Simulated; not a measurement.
# BaB6, r2SCAN: a self-consistent calculation at fixed positions

Program: an electronic-structure code (development build), plane waves with its own PAW datasets. The cell matches entry 1009052 of the Crystallography Open Database, at 1.020 times its volume per atom.

## Input

Lengths are in Å, energies in eV and positions fractional. Keys for the starting density, mixing and convergence are left out.

```yaml
crystal:
  lattice:
    - [4.296781, 0.0, 0.0]
    - [0.0, 4.296781, 0.0]
    - [0.0, 0.0, 4.296781]
  atoms:
    - { symbol: Ba, position: [0.0, 0.0, 0.0] }
    - { symbol: B, position: [0.207, 0.5, 0.5] }
    - { symbol: B, position: [0.5, 0.207, 0.5] }
    - { symbol: B, position: [0.793, 0.5, 0.5] }
    - { symbol: B, position: [0.5, 0.793, 0.5] }
    - { symbol: B, position: [0.5, 0.5, 0.207] }
    - { symbol: B, position: [0.5, 0.5, 0.793] }
kpoints:
  mp_grid: { grid: [4, 4, 4], shift: [0.0, 0.0, 0.0] }
magnetization:
  spin_polarized: false
scf:
  occupations: { method: fermi_dirac, width: 0.0259 }
  lower_state_search: "off"
hamiltonian:
  pseudopotentials: { kind: paw }
  xc: r2scan
basis:
  ecutwfc: 500
```

## Result

- Free energy: -6907.2479 eV per cell, -986.7497 eV per atom (its zero depends on the PAW datasets)
- Energy extrapolated to zero smearing: -6907.2472 eV per cell
- Valence electrons: 28
- k-points at the start of the run: 10
- Spin: not polarised

Electrons near each atom are the smooth valence density's integral over a sphere (radii in Å: Ba 1.40, B 1.15). The spheres may overlap, only waves up to 11 Å⁻¹ are summed, and the values aren't ionic charges.

| Atom | Electrons |
|---|---|
| Ba 1 | 7.42 |
| B 2 | 3.41 |
| B 3 | 3.41 |
| B 4 | 3.41 |
| B 5 | 3.41 |
| B 6 | 3.41 |
| B 7 | 3.41 |

Long-wave Fourier components of the smooth valence density, as its integral over the cell times exp(-iG·r), in electrons:

| h k l | d, Å | Re | Im |
|---|---|---|---|
| 0 0 1 | 4.297 | -1.63 | 0.00 |
| 0 1 0 | 4.297 | -1.63 | 0.00 |
| 1 0 0 | 4.297 | -1.63 | 0.00 |
| 0 1 1 | 3.038 | 4.83 | 0.00 |
| 0 1 -1 | 3.038 | 4.83 | 0.00 |
| 1 0 1 | 3.038 | 4.83 | 0.00 |
| 1 0 -1 | 3.038 | 4.83 | 0.00 |
| 1 1 0 | 3.038 | 4.83 | 0.00 |
| 1 -1 0 | 3.038 | 4.83 | 0.00 |
| 1 1 1 | 2.481 | 3.91 | 0.00 |
| 1 1 -1 | 2.481 | 3.91 | 0.00 |
| 1 -1 1 | 2.481 | 3.91 | 0.00 |
| 1 -1 -1 | 2.481 | 3.91 | 0.00 |
| 0 0 2 | 2.148 | 2.79 | 0.00 |

This state isn't known to be the ground state.
